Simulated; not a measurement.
# Si2Mo2PrC, PBE: a self-consistent calculation at fixed positions

Program: an electronic-structure code (development build), plane waves with its own PAW datasets. The cell matches entry 8102954 of the Crystallography Open Database, at 0.999 times its volume per atom.

## Input

Lengths are in Å, energies in eV and positions fractional. Keys for the starting density, mixing and convergence are left out.

```yaml
crystal:
  lattice:
    - [4.212029, 0.0, 0.0]
    - [0.0, 4.212029, 0.0]
    - [0.0, 0.0, 5.406898]
  atoms:
    - { symbol: Si, position: [0.5, 0.5, 0.2788] }
    - { symbol: Si, position: [0.5, 0.5, 0.7212] }
    - { symbol: Mo, position: [0.0, 0.5, 0.0] }
    - { symbol: Mo, position: [0.5, 0.0, 0.0] }
    - { symbol: Pr, position: [0.0, 0.0, 0.5] }
    - { symbol: C, position: [0.0, 0.0, 0.0] }
kpoints:
  mp_grid: { grid: [4, 4, 4], shift: [0.0, 0.0, 0.5] }
magnetization:
  spin_polarized: false
scf:
  occupations: { method: fermi_dirac }
  lower_state_search: "off"
hamiltonian:
  pseudopotentials: { kind: paw }
  xc: pbe
basis:
  ecutwfc: 420
```

## Result

- Free energy: -18371.8680 eV per cell, -3061.9780 eV per atom (its zero depends on the PAW datasets)
- Energy extrapolated to zero smearing: -18371.6720 eV per cell
- Valence electrons: 53
- k-points at the start of the run: 12
- Spin: not polarised

Electrons near each atom are the smooth valence density's integral over a sphere (radii in Å: Si 1.40, Mo 1.40, Pr 1.40, C 1.06). The spheres may overlap, only waves up to 11 Å⁻¹ are summed, and the values aren't ionic charges.

| Atom | Electrons |
|---|---|
| Si 1 | 3.65 |
| Si 2 | 3.65 |
| Mo 3 | 13.00 |
| Mo 4 | 13.00 |
| Pr 5 | 10.44 |
| C 6 | 3.97 |

Long-wave Fourier components of the smooth valence density, as its integral over the cell times exp(-iG·r), in electrons:

| h k l | d, Å | Re | Im |
|---|---|---|---|
| 0 0 1 | 5.407 | 15.6 | 0.00 |
| 0 1 0 | 4.212 | 6.97 | 0.00 |
| 1 0 0 | 4.212 | 6.97 | 0.00 |
| 0 1 1 | 3.323 | -3.32 | 0.00 |
| 0 1 -1 | 3.323 | -3.32 | 0.00 |
| 1 0 1 | 3.323 | -3.32 | 0.00 |
| 1 0 -1 | 3.323 | -3.32 | 0.00 |
| 1 1 0 | 2.978 | -5.38 | 0.00 |
| 1 -1 0 | 2.978 | -5.38 | 0.00 |
| 0 0 2 | 2.703 | 19.0 | 0.00 |
| 1 1 1 | 2.609 | -15.7 | 0.00 |
| 1 1 -1 | 2.609 | -15.7 | 0.00 |
| 1 -1 1 | 2.609 | -15.7 | 0.00 |
| 1 -1 -1 | 2.609 | -15.7 | 0.00 |

This state isn't known to be the ground state.
